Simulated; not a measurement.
# Te2TbKB, LDA: a self-consistent calculation at fixed positions

Program: an electronic-structure code (development build), plane waves with its own PAW datasets. The cell is a crystal's, with a point defect. It was generated, and needn't be a real material.

## Input

Lengths are in Å, energies in eV and positions fractional. Keys for the starting density, mixing and convergence are left out.

```yaml
crystal:
  lattice:
    - [2.160065, 3.787492, -0.026393]
    - [-2.171278, 3.793965, -0.010227]
    - [-0.026441, -2.56662, 8.060111]
  atoms:
    - { symbol: Te, position: [0.239621, 0.239345, 0.695864] }
    - { symbol: Te, position: [0.71688, 0.807916, 0.279649] }
    - { symbol: Tb, position: [0.52599, 0.49555, 0.490517] }
    - { symbol: K, position: [0.0044, 0.001614, 0.998158] }
    - { symbol: B, position: [0.45152, 0.318965, 0.177604] }
kpoints:
  mp_grid: { grid: [5, 5, 3], shift: [0.0, 0.0, 0.0] }
magnetization:
  spin_polarized: false
scf:
  occupations: { method: fermi_dirac, width: 0.0451 }
  lower_state_search: "off"
hamiltonian:
  pseudopotentials: { kind: paw }
  xc: lda
basis:
  ecutwfc: 420
```

## Result

- Free energy: -25030.3288 eV per cell, -5006.0658 eV per atom (its zero depends on the PAW datasets)
- Energy extrapolated to zero smearing: -25030.1910 eV per cell
- Valence electrons: 63
- k-points at the start of the run: 38
- Spin: not polarised

Electrons near each atom are the smooth valence density's integral over a sphere (radii in Å: Te 1.40, Tb 1.40, K 1.40, B 1.15). The spheres may overlap, only waves up to 11 Å⁻¹ are summed, and the values aren't ionic charges.

| Atom | Electrons |
|---|---|
| Te 1 | 14.23 |
| Te 2 | 14.27 |
| Tb 3 | 17.01 |
| K 4 | 7.91 |
| B 5 | 2.45 |

Long-wave Fourier components of the smooth valence density, as its integral over the cell times exp(-iG·r), in electrons:

| h k l | d, Å | Re | Im |
|---|---|---|---|
| 0 0 1 | 8.047 | -15.7 | -3.86 |
| 0 0 2 | 4.024 | -0.82 | -2.83 |
| 1 1 -1 | 3.750 | -6.15 | 3.22 |
| 0 1 0 | 3.722 | -3.55 | -2.89 |
| 1 0 0 | 3.705 | -10.6 | 1.14 |
| 1 1 0 | 3.606 | -2.38 | 0.04 |
| 1 0 -1 | 3.598 | -2.04 | -6.14 |
| 0 1 -1 | 3.593 | -1.07 | 2.93 |
| 1 1 -2 | 3.224 | 34.2 | -7.28 |
| 0 1 1 | 3.197 | 33.5 | -0.13 |
| 1 0 1 | 3.173 | 35.2 | 3.82 |
| 1 0 -2 | 2.981 | 5.50 | 2.12 |
| 1 1 1 | 2.967 | 2.07 | 1.62 |
| 0 1 -2 | 2.967 | 0.17 | -0.56 |

This state isn't known to be the ground state.
